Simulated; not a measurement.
# OC2H4, r2SCAN: a self-consistent calculation at fixed positions

Program: an electronic-structure code (development build), plane waves with its own PAW datasets. The system is an isolated atom, molecule or cluster in a periodic box.

## Input

Lengths are in Å, energies in eV and positions fractional. Keys for the starting density, mixing and convergence are left out.

```yaml
crystal:
  lattice:
    - [12.762232, 0.0, 0.0]
    - [0.0, 12.683298, 0.0]
    - [0.0, 0.0, 11.798752]
  atoms:
    - { symbol: O, position: [0.617351208, 0.504147697, 0.586104318] }
    - { symbol: C, position: [0.524392497, 0.538102213, 0.559951021] }
    - { symbol: C, position: [0.456127109, 0.46501363, 0.489848016] }
    - { symbol: H, position: [0.501847663, 0.614969815, 0.574594255] }
    - { symbol: H, position: [0.382648792, 0.450211845, 0.544018001] }
    - { symbol: H, position: [0.431658058, 0.491697449, 0.413895682] }
    - { symbol: H, position: [0.492109199, 0.385030185, 0.473360884] }
kpoints:
  mp_grid: { grid: [1, 1, 1], shift: [0.0, 0.0, 0.0] }
magnetization:
  spin_polarized: false
scf:
  occupations: { method: gaussian, width: 0.0295 }
  lower_state_search: "off"
hamiltonian:
  pseudopotentials: { kind: paw }
  xc: r2scan
basis:
  ecutwfc: 500
```

## Result

- Free energy: -1134.4407 eV per cell, -162.0630 eV per atom (its zero depends on the PAW datasets)
- Energy extrapolated to zero smearing: -1134.4407 eV per cell
- Valence electrons: 18
- k-points at the start of the run: 1
- Spin: not polarised

Electrons near each atom are the smooth valence density's integral over a sphere (radii in Å: O 0.95, C 1.06, H 0.66). The spheres may overlap, only waves up to 11 Å⁻¹ are summed, and the values aren't ionic charges.

| Atom | Electrons |
|---|---|
| O 1 | 5.79 |
| C 2 | 4.78 |
| C 3 | 4.65 |
| H 4 | 0.96 |
| H 5 | 0.80 |
| H 6 | 0.98 |
| H 7 | 0.82 |

Long-wave Fourier components of the smooth valence density, as its integral over the cell times exp(-iG·r), in electrons:

| h k l | d, Å | Re | Im |
|---|---|---|---|
| 1 0 0 | 12.762 | -15.4 | 2.64 |
| 0 1 0 | 12.683 | -16.8 | -0.18 |
| 0 0 1 | 11.799 | -16.0 | 4.33 |
| 1 1 0 | 8.996 | 13.6 | -2.51 |
| 1 -1 0 | 8.996 | 15.0 | -2.76 |
| 1 0 1 | 8.664 | 11.3 | -5.40 |
| 1 0 -1 | 8.664 | 16.2 | 1.36 |
| 0 1 1 | 8.639 | 14.2 | -3.82 |
| 0 1 -1 | 8.639 | 15.7 | 4.42 |
| 1 1 1 | 7.154 | -9.07 | 4.86 |
| 1 1 -1 | 7.154 | -15.3 | -1.27 |
| 1 -1 1 | 7.154 | -11.8 | 5.58 |
| 1 -1 -1 | 7.154 | -15.1 | -1.06 |
| 2 0 0 | 6.381 | 9.12 | -3.34 |

This state isn't known to be the ground state.
